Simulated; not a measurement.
# Sb2Eu2Bi2F2, PBE: a self-consistent calculation at fixed positions

Program: an electronic-structure code (development build), plane waves with its own PAW datasets. The cell is a known structure type with other elements put in, then strained and with its atoms displaced. It was generated, and needn't be a real material.

## Input

Lengths are in Å, energies in eV and positions fractional. Keys for the starting density, mixing and convergence are left out.

```yaml
crystal:
  lattice:
    - [4.614804, -0.000227, 0.002537]
    - [-0.000227, 4.614324, -0.000163]
    - [0.005551, -0.000357, 10.092126]
  atoms:
    - { symbol: Sb, position: [0.036232, 0.454451, 0.30958] }
    - { symbol: Sb, position: [0.477998, 0.018639, 0.707225] }
    - { symbol: Eu, position: [0.490771, 0.964556, 0.161469] }
    - { symbol: Eu, position: [0.991631, 0.524379, 0.851198] }
    - { symbol: Bi, position: [0.016442, 0.047107, 0.510131] }
    - { symbol: Bi, position: [0.533909, 0.425399, 0.504594] }
    - { symbol: F, position: [0.499954, 0.507863, 0.002566] }
    - { symbol: F, position: [0.948283, 0.011974, 0.990388] }
kpoints:
  mp_grid: { grid: [4, 4, 2], shift: [0.0, 0.0, 0.0] }
magnetization:
  spin_polarized: false
scf:
  occupations: { method: fermi_dirac }
  lower_state_search: "off"
hamiltonian:
  pseudopotentials: { kind: paw }
  xc: pbe
basis:
  ecutwfc: 420
```

## Result

- Free energy: -56901.6492 eV per cell, -7112.7061 eV per atom (its zero depends on the PAW datasets)
- Energy extrapolated to zero smearing: -56900.7082 eV per cell
- Valence electrons: 108
- k-points at the start of the run: 20
- Spin: not polarised

Electrons near each atom are the smooth valence density's integral over a sphere (radii in Å: Sb 1.40, Eu 1.40, Bi 1.40, F 0.96). The spheres may overlap, only waves up to 11 Å⁻¹ are summed, and the values aren't ionic charges.

| Atom | Electrons |
|---|---|
| Sb 1 | 13.20 |
| Sb 2 | 13.20 |
| Eu 3 | 14.59 |
| Eu 4 | 14.58 |
| Bi 5 | 12.98 |
| Bi 6 | 12.97 |
| F 7 | 6.64 |
| F 8 | 6.64 |

Long-wave Fourier components of the smooth valence density, as its integral over the cell times exp(-iG·r), in electrons:

| h k l | d, Å | Re | Im |
|---|---|---|---|
| 0 0 1 | 10.092 | -5.40 | 1.37 |
| 0 0 2 | 5.046 | 6.67 | 1.29 |
| 1 0 0 | 4.615 | -0.33 | -1.10 |
| 0 1 0 | 4.614 | 0.93 | -8.33 |
| 1 0 1 | 4.199 | -2.86 | 2.27 |
| 0 1 -1 | 4.197 | -0.04 | 9.78 |
| 0 1 1 | 4.196 | -1.12 | 13.4 |
| 1 0 -1 | 4.195 | 1.36 | 2.11 |
| 1 0 2 | 3.407 | 2.18 | 37.3 |
| 0 1 -2 | 3.405 | -3.85 | 25.3 |
| 0 1 2 | 3.405 | -1.15 | -35.7 |
| 1 0 -2 | 3.404 | 3.15 | -25.6 |
| 0 0 3 | 3.364 | -10.7 | 3.17 |
| 1 -1 0 | 3.263 | -11.6 | 0.62 |

This state isn't known to be the ground state.
